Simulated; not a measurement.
# F3KMn, a composed functional: a self-consistent calculation at fixed positions

Program: an electronic-structure code (development build), plane waves with its own PAW datasets. The cell is strained, with displaced atoms. It was generated, and needn't be a real material.

## Input

Lengths are in Å, energies in eV and positions fractional. Keys for the starting density, mixing and convergence are left out.

```yaml
crystal:
  lattice:
    - [4.364741, 0.022369, -0.000248]
    - [0.022369, 4.344723, 0.047552]
    - [-0.000248, 0.047552, 4.241865]
  atoms:
    - { symbol: F, position: [0.453533, 0.953333, 0.956537] }
    - { symbol: F, position: [0.969617, 0.522544, 0.025792] }
    - { symbol: F, position: [0.997955, 0.995449, 0.498996] }
    - { symbol: K, position: [0.481957, 0.486862, 0.455885] }
    - { symbol: Mn, position: [0.966514, 0.004591, 0.002811], spin: 4.5 }
kpoints:
  mp_grid: { grid: [3, 3, 3], shift: [0, 0, 0] }
magnetization:
  spin_polarized: true
scf:
  occupations: { method: fermi_dirac }
hamiltonian:
  pseudopotentials: { kind: paw }
  xc:
    exchange: pbe
    correlation: pbe
    exx: { coeff: 0.169, omega: 0.214 }
basis:
  ecutwfc: 420
```

## Result

The hybrid ran on the mesh above. Its free energy and density were then corrected to a 4×4×4 mesh, by adding the change that a PBE run showed between the two meshes.

- Free energy: -7866.5354 eV per cell, -1573.3071 eV per atom (its zero depends on the PAW datasets)
- Valence electrons: 45
- k-points at the start of the run: 14
- Spin: collinear
- Total spin moment of the cell: about 5.0 μB

Electrons near each atom are the smooth valence density's integral over a sphere (radii in Å: F 0.96, K 1.40, Mn 1.40). The spheres may overlap, only waves up to 11 Å⁻¹ are summed, and the values aren't ionic charges. The spin moments are the program's own, from other spheres that don't overlap.

| Atom | Electrons | Spin moment, μB |
|---|---|---|
| F 1 | 6.72 | 0.06 |
| F 2 | 6.73 | 0.06 |
| F 3 | 6.73 | 0.06 |
| K 4 | 7.80 | 0.00 |
| Mn 5 | 13.94 | 4.24 |

Long-wave Fourier components of the smooth valence density, as its integral over the cell times exp(-iG·r), in electrons:

| h k l | d, Å | Re | Im |
|---|---|---|---|
| 1 0 0 | 4.365 | 11.9 | 1.23 |
| 0 1 0 | 4.344 | 11.8 | 2.06 |
| 0 0 1 | 4.241 | 11.8 | -1.33 |
| 1 1 0 | 3.095 | 10.7 | -0.28 |
| 0 1 1 | 3.069 | 9.00 | 5.85 |
| 1 -1 0 | 3.063 | 9.95 | 0.72 |
| 1 0 -1 | 3.042 | 9.21 | 3.32 |
| 1 0 1 | 3.041 | 10.2 | 0.98 |
| 0 1 -1 | 3.002 | 9.72 | -1.22 |
| 1 1 1 | 2.519 | -7.74 | -3.85 |
| 1 -1 -1 | 2.502 | -9.16 | 2.47 |
| 1 1 -1 | 2.482 | -9.48 | -0.56 |
| 1 -1 1 | 2.465 | -9.38 | -1.32 |
| 2 0 0 | 2.182 | 23.0 | 8.35 |

This state isn't known to be the ground state.
